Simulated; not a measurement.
# Cd2O2Br2H2, BLYP: a self-consistent calculation at fixed positions

Program: an electronic-structure code (development build), plane waves with its own PAW datasets. The cell is a known structure type with other elements put in, then strained and with its atoms displaced. It was generated, and needn't be a real material.

## Input

Lengths are in Å, energies in eV and positions fractional. Keys for the starting density, mixing and convergence are left out.

```yaml
crystal:
  lattice:
    - [3.79771, -0.016664, 0.063747]
    - [-1.913286, 3.413455, -0.06416]
    - [0.177954, -0.104072, 10.426638]
  atoms:
    - { symbol: Cd, position: [0.325129, 0.664287, 0.008735] }
    - { symbol: Cd, position: [0.664709, 0.326654, 0.506562] }
    - { symbol: O, position: [0.991971, 0.993785, 0.091309] }
    - { symbol: O, position: [0.006491, 0.00519, 0.589847] }
    - { symbol: Br, position: [0.34306, 0.665601, 0.344072] }
    - { symbol: Br, position: [0.678404, 0.339151, 0.844543] }
    - { symbol: H, position: [0.986702, 0.006145, 0.178875] }
    - { symbol: H, position: [0.006162, 0.005979, 0.680508] }
kpoints:
  mp_grid: { grid: [5, 5, 2], shift: [0.0, 0.0, 0.5] }
magnetization:
  spin_polarized: false
scf:
  occupations: { method: fermi_dirac }
  lower_state_search: "off"
hamiltonian:
  pseudopotentials: { kind: paw }
  xc: blyp
basis:
  ecutwfc: 420
```

## Result

- Free energy: -23302.7321 eV per cell, -2912.8415 eV per atom (its zero depends on the PAW datasets)
- Energy extrapolated to zero smearing: -23302.7321 eV per cell
- Valence electrons: 68
- k-points at the start of the run: 25
- Spin: not polarised

Electrons near each atom are the smooth valence density's integral over a sphere (radii in Å: Cd 1.40, O 0.95, Br 1.40, H 0.66). The spheres may overlap, only waves up to 11 Å⁻¹ are summed, and the values aren't ionic charges.

| Atom | Electrons |
|---|---|
| Cd 1 | 18.54 |
| Cd 2 | 18.55 |
| O 3 | 5.84 |
| O 4 | 5.80 |
| Br 5 | 6.13 |
| Br 6 | 6.12 |
| H 7 | 1.21 |
| H 8 | 1.12 |

Long-wave Fourier components of the smooth valence density, as its integral over the cell times exp(-iG·r), in electrons:

| h k l | d, Å | Re | Im |
|---|---|---|---|
| 0 0 1 | 10.421 | -0.02 | -0.31 |
| 0 0 2 | 5.210 | 33.8 | -4.76 |
| 0 0 3 | 3.474 | -0.22 | -0.56 |
| 0 1 0 | 3.405 | -6.97 | -0.35 |
| 1 -1 0 | 3.327 | -7.72 | 0.20 |
| 1 0 0 | 3.304 | -6.42 | -0.14 |
| 0 1 -1 | 3.255 | -6.80 | 21.7 |
| 0 1 1 | 3.218 | 5.18 | 21.6 |
| 1 -1 1 | 3.206 | 5.64 | 20.5 |
| 1 0 1 | 3.168 | -4.45 | -20.5 |
| 1 -1 -1 | 3.134 | -5.95 | 20.6 |
| 1 0 -1 | 3.132 | 6.29 | -21.0 |
| 0 1 -2 | 2.876 | -8.82 | 9.74 |
| 1 -1 2 | 2.855 | -9.42 | -9.97 |

This state isn't known to be the ground state.
